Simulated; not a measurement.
# Ge2Lu2Au2, a composed functional: a self-consistent calculation at fixed positions

Program: an electronic-structure code (development build), plane waves with its own PAW datasets. The cell is strained, with displaced atoms. It was generated, and needn't be a real material.

## Input

Lengths are in Å, energies in eV and positions fractional. Keys for the starting density, mixing and convergence are left out.

```yaml
crystal:
  lattice:
    - [4.25265, 0.023442, 0.04389]
    - [-2.106024, 3.768924, 0.015123]
    - [0.071326, 0.069557, 6.944558]
  atoms:
    - { symbol: Ge, position: [0.259996, 0.672071, 0.284882] }
    - { symbol: Ge, position: [0.637803, 0.304812, 0.759336] }
    - { symbol: Lu, position: [0.047699, 0.95275, 0.962346] }
    - { symbol: Lu, position: [0.917458, 0.942889, 0.536475] }
    - { symbol: Au, position: [0.329192, 0.700653, 0.692403] }
    - { symbol: Au, position: [0.613297, 0.309528, 0.210406] }
kpoints:
  mp_grid: { grid: [5, 5, 3], shift: [0.5, 0.5, 0.5] }
magnetization:
  spin_polarized: false
scf:
  occupations: { method: fermi_dirac, width: 0.1469 }
  lower_state_search: "off"
hamiltonian:
  pseudopotentials: { kind: paw }
  xc:
    exchange: { pbe: { weight: 1.0, kappa: 0.854, mu: 0.2255 } }
    correlation: pbe
basis:
  ecutwfc: 420
```

## Result

- Free energy: -64403.4098 eV per cell, -10733.9016 eV per atom (its zero depends on the PAW datasets)
- Energy extrapolated to zero smearing: -64403.3424 eV per cell
- Valence electrons: 116
- k-points at the start of the run: 38
- Spin: not polarised

Electrons near each atom are the smooth valence density's integral over a sphere (radii in Å: Ge 1.40, Lu 1.40, Au 1.40). The spheres may overlap, only waves up to 11 Å⁻¹ are summed, and the values aren't ionic charges.

| Atom | Electrons |
|---|---|
| Ge 1 | 13.22 |
| Ge 2 | 13.50 |
| Lu 3 | 23.09 |
| Lu 4 | 23.27 |
| Au 5 | 18.42 |
| Au 6 | 18.09 |

Long-wave Fourier components of the smooth valence density, as the integral over the cell of the density times exp(-iG·r), in electrons:

| h k l | d, Å | Re | Im |
|---|---|---|---|
| 0 0 1 | 6.942 | -3.94 | 10.2 |
| 0 1 0 | 3.780 | 18.5 | 12.1 |
| 1 0 0 | 3.723 | 10.3 | -1.77 |
| 1 -1 0 | 3.689 | 6.17 | -14.5 |
| 0 0 2 | 3.471 | -8.00 | -9.03 |
| 0 1 1 | 3.348 | -5.76 | -0.74 |
| 1 0 1 | 3.319 | 0.87 | -0.02 |
| 0 1 -1 | 3.293 | 8.32 | -20.8 |
| 1 -1 1 | 3.269 | -3.44 | -13.6 |
| 1 -1 -1 | 3.247 | 4.95 | -27.3 |
| 1 0 -1 | 3.244 | 1.17 | -10.6 |
| 0 1 2 | 2.582 | 38.4 | 13.2 |
| 1 0 2 | 2.574 | 47.4 | 11.5 |
| 1 -1 2 | 2.538 | 48.2 | 2.15 |

This state isn't known to be the ground state.
